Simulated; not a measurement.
# CuO2Ca2Br2, PBE +U with spin-orbit coupling: a self-consistent calculation at fixed positions

Program: an electronic-structure code (development build), plane waves with its own PAW datasets. The cell is a known structure type with other elements put in, at an estimated volume. It was generated, and needn't be a real material.

## Input

Lengths are in Å, energies in eV and positions fractional. Keys for the starting density, mixing and convergence are left out.

```yaml
crystal:
  lattice:
    - [0.0, 3.98526943, 0.0]
    - [3.98526943, 0.0, 0.0]
    - [1.99263472, 1.99263472, -7.71849628]
  atoms:
    - { symbol: Cu, position: [0.0, 0.0, 0.0], spin: 1, spin_axis: [0.24251, 0.24251, -0.93935] }
    - { symbol: O, position: [0.5, 0.0, 0.0] }
    - { symbol: O, position: [0.0, 0.5, 0.0] }
    - { symbol: Ca, position: [0.3957, 0.3957, 0.2086] }
    - { symbol: Ca, position: [0.6043, 0.6043, 0.7914] }
    - { symbol: Br, position: [0.1826, 0.1826, 0.6348] }
    - { symbol: Br, position: [0.8174, 0.8174, 0.3652] }
kpoints:
  mp_grid: { grid: [5, 5, 3], shift: [0.0, 0.0, 0.0] }
magnetization:
  noncollinear: true
  spin_orbit: true
scf:
  occupations: { method: fermi_dirac }
hamiltonian:
  pseudopotentials: { kind: paw_fr }
  xc: pbe
  hubbard:
    projectors: all-electron-ortho-atomic
    sites: [{ species: Cu, l: d, u: 2.76, j: 0.86 }]
basis:
  ecutwfc: 420
```

## Result

- Free energy: -16968.8773 eV per cell, -2424.1253 eV per atom (its zero depends on the PAW datasets)
- Energy extrapolated to zero smearing: -16968.8655 eV per cell
- Valence electrons: 65
- k-points at the start of the run: 24
- Spin: spinor wavefunctions, with every site's spin moment under 0.01 μB

Electrons near each atom are the smooth valence density's integral over a sphere (radii in Å: Cu 1.40, O 0.95, Ca 1.40, Br 1.40). The spheres may overlap, only waves up to 11 Å⁻¹ are summed, and the values aren't ionic charges.

| Atom | Electrons |
|---|---|
| Cu 1 | 18.94 |
| O 2 | 5.63 |
| O 3 | 5.63 |
| Ca 4 | 8.44 |
| Ca 5 | 8.44 |
| Br 6 | 6.15 |
| Br 7 | 6.15 |

Eigenvalues of the Hubbard occupation matrices (spin and orbital together):

- Cu 1 3d: 0.78 0.78 0.97 0.97 1.00 1.00 1.00 1.00 1.00 1.00

Long-wave Fourier components of the smooth valence density, as its integral over the cell times exp(-iG·r), in electrons:

| h k l | d, Å | Re | Im |
|---|---|---|---|
| 0 0 1 | 7.718 | 26.1 | 0.00 |
| 0 0 2 | 3.859 | 13.5 | 0.00 |
| 0 1 1 | 3.859 | 8.68 | 0.00 |
| 1 0 1 | 3.859 | 8.68 | 0.00 |
| 0 1 0 | 3.859 | 8.68 | 0.00 |
| 1 0 0 | 3.859 | 8.68 | 0.00 |
| 0 1 2 | 3.151 | 13.2 | 0.00 |
| 1 0 2 | 3.151 | 13.2 | 0.00 |
| 0 1 -1 | 3.151 | 13.2 | 0.00 |
| 1 0 -1 | 3.151 | 13.2 | 0.00 |
| 1 1 1 | 2.818 | 21.1 | 0.00 |
| 1 -1 0 | 2.818 | 21.1 | 0.00 |
| 1 1 2 | 2.647 | 5.11 | 0.00 |
| 1 -1 1 | 2.647 | 5.11 | 0.00 |

This state isn't known to be the ground state.
